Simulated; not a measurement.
# Pb2Bi2Cl2O4, r2SCAN with spin-orbit coupling: a self-consistent calculation at fixed positions

Program: an electronic-structure code (development build), plane waves with its own PAW datasets. The cell is strained, with displaced atoms. It was generated, and needn't be a real material.

## Input

Lengths are in Å, energies in eV and positions fractional. Keys for the starting density, mixing and convergence are left out.

```yaml
crystal:
  lattice:
    - [-5.781978, 0.00595, 0.021844]
    - [0.005895, -5.682278, 0.005038]
    - [2.866872, -0.008589, 6.252412]
  atoms:
    - { symbol: Pb, position: [0.387914, 0.740799, 0.786557] }
    - { symbol: Pb, position: [0.635623, 0.23897, 0.231176] }
    - { symbol: Bi, position: [0.101054, 0.749171, 0.186237] }
    - { symbol: Bi, position: [0.890802, 0.239904, 0.803973] }
    - { symbol: Cl, position: [0.750538, 0.756519, 0.478778] }
    - { symbol: Cl, position: [0.256569, 0.262511, 0.504345] }
    - { symbol: O, position: [0.773086, 0.036768, 0.988498] }
    - { symbol: O, position: [0.227222, 0.464983, 0.986789] }
    - { symbol: O, position: [0.247423, 0.995502, 0.993332] }
    - { symbol: O, position: [0.765944, 0.507446, 0.010631] }
kpoints:
  mp_grid: { grid: [4, 3, 3], shift: [0.5, 0.5, 0.5] }
magnetization:
  noncollinear: true
  spin_orbit: true
scf:
  occupations: { method: gaussian, width: 0.0841 }
hamiltonian:
  pseudopotentials: { kind: paw_fr }
  xc: r2scan
basis:
  ecutwfc: 500
```

## Result

- Free energy: -52971.8585 eV per cell, -5297.1859 eV per atom (its zero depends on the PAW datasets)
- Energy extrapolated to zero smearing: -52971.8585 eV per cell
- Valence electrons: 96
- k-points at the start of the run: 18
- Spin: spinor wavefunctions, with every site's spin moment under 0.01 μB

Electrons near each atom are the smooth valence density's integral over a sphere (radii in Å: Pb 1.40, Bi 1.40, Cl 1.28, O 0.95). The spheres may overlap, only waves up to 11 Å⁻¹ are summed, and the values aren't ionic charges.

| Atom | Electrons |
|---|---|
| Pb 1 | 11.81 |
| Pb 2 | 11.80 |
| Bi 3 | 12.57 |
| Bi 4 | 12.78 |
| Cl 5 | 6.19 |
| Cl 6 | 6.19 |
| O 7 | 5.68 |
| O 8 | 5.59 |
| O 9 | 5.60 |
| O 10 | 5.61 |

Long-wave Fourier components of the smooth valence density, as its integral over the cell times exp(-iG·r), in electrons:

| h k l | d, Å | Re | Im |
|---|---|---|---|
| 0 0 1 | 6.263 | 23.6 | 0.19 |
| 0 1 0 | 5.682 | 0.57 | -2.10 |
| 1 0 0 | 5.265 | 4.81 | 1.56 |
| 1 0 -1 | 5.234 | 2.97 | 0.12 |
| 0 1 1 | 4.212 | 1.35 | -0.32 |
| 0 1 -1 | 4.205 | -0.71 | -0.17 |
| 1 -1 0 | 3.864 | -15.4 | 2.21 |
| 1 1 0 | 3.860 | 15.4 | 0.70 |
| 1 -1 -1 | 3.855 | 12.3 | -1.18 |
| 1 1 -1 | 3.845 | -10.7 | -2.71 |
| 1 0 1 | 3.397 | 7.71 | -1.49 |
| 1 0 -2 | 3.373 | 6.10 | 0.08 |
| 0 0 2 | 3.132 | -0.93 | 2.84 |
| 1 1 1 | 2.916 | 31.8 | -0.18 |

This state isn't known to be the ground state.
